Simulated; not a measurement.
# OSH2, PBE: a self-consistent calculation at fixed positions

Program: an electronic-structure code (development build), plane waves with its own PAW datasets. The system is an isolated atom, molecule or cluster in a periodic box.

## Input

Lengths are in Å, energies in eV and positions fractional. Keys for the starting density, mixing and convergence are left out.

```yaml
crystal:
  lattice:
    - [12.47117, 0.0, 0.0]
    - [0.0, 12.729838, 0.0]
    - [0.0, 0.0, 13.706097]
  atoms:
    - { symbol: O, position: [0.511812326, 0.557485796, 0.550289882] }
    - { symbol: S, position: [0.548307487, 0.442514204, 0.489136652] }
    - { symbol: H, position: [0.451692513, 0.535406988, 0.589005242] }
    - { symbol: H, position: [0.474350448, 0.455696193, 0.410994758] }
kpoints:
  mp_grid: { grid: [1, 1, 1], shift: [0.0, 0.0, 0.0] }
magnetization:
  spin_polarized: false
scf:
  occupations: { method: fixed }
  lower_state_search: "off"
hamiltonian:
  pseudopotentials: { kind: paw }
  xc: pbe
basis:
  ecutwfc: 420
```

## Result

- Free energy: -1499.9353 eV per cell, -374.9838 eV per atom (its zero depends on the PAW datasets)
- Valence electrons: 14
- k-points at the start of the run: 1
- Spin: not polarised

Electrons near each atom are the smooth valence density's integral over a sphere (radii in Å: O 0.95, S 1.32, H 0.66). The spheres may overlap, only waves up to 11 Å⁻¹ are summed, and the values aren't ionic charges.

| Atom | Electrons |
|---|---|
| O 1 | 5.82 |
| S 2 | 5.58 |
| H 3 | 1.07 |
| H 4 | 0.70 |

Long-wave Fourier components of the smooth valence density, as its integral over the cell times exp(-iG·r), in electrons:

| h k l | d, Å | Re | Im |
|---|---|---|---|
| 0 0 1 | 13.706 | -13.0 | 1.44 |
| 0 1 0 | 12.730 | -12.7 | 0.07 |
| 1 0 0 | 12.471 | -13.2 | 1.83 |
| 0 1 1 | 9.327 | 10.8 | -1.33 |
| 0 1 -1 | 9.327 | 12.8 | 1.29 |
| 1 0 1 | 9.224 | 12.3 | -3.21 |
| 1 0 -1 | 9.224 | 12.3 | -0.33 |
| 1 1 0 | 8.909 | 12.4 | -1.84 |
| 1 -1 0 | 8.909 | 11.6 | -1.43 |
| 1 1 1 | 7.469 | -10.6 | 2.99 |
| 1 1 -1 | 7.469 | -12.4 | 0.47 |
| 1 -1 1 | 7.469 | -11.7 | 2.79 |
| 1 -1 -1 | 7.469 | -9.78 | 0.07 |
| 0 0 2 | 6.853 | 10.5 | -2.63 |

This state isn't known to be the ground state.
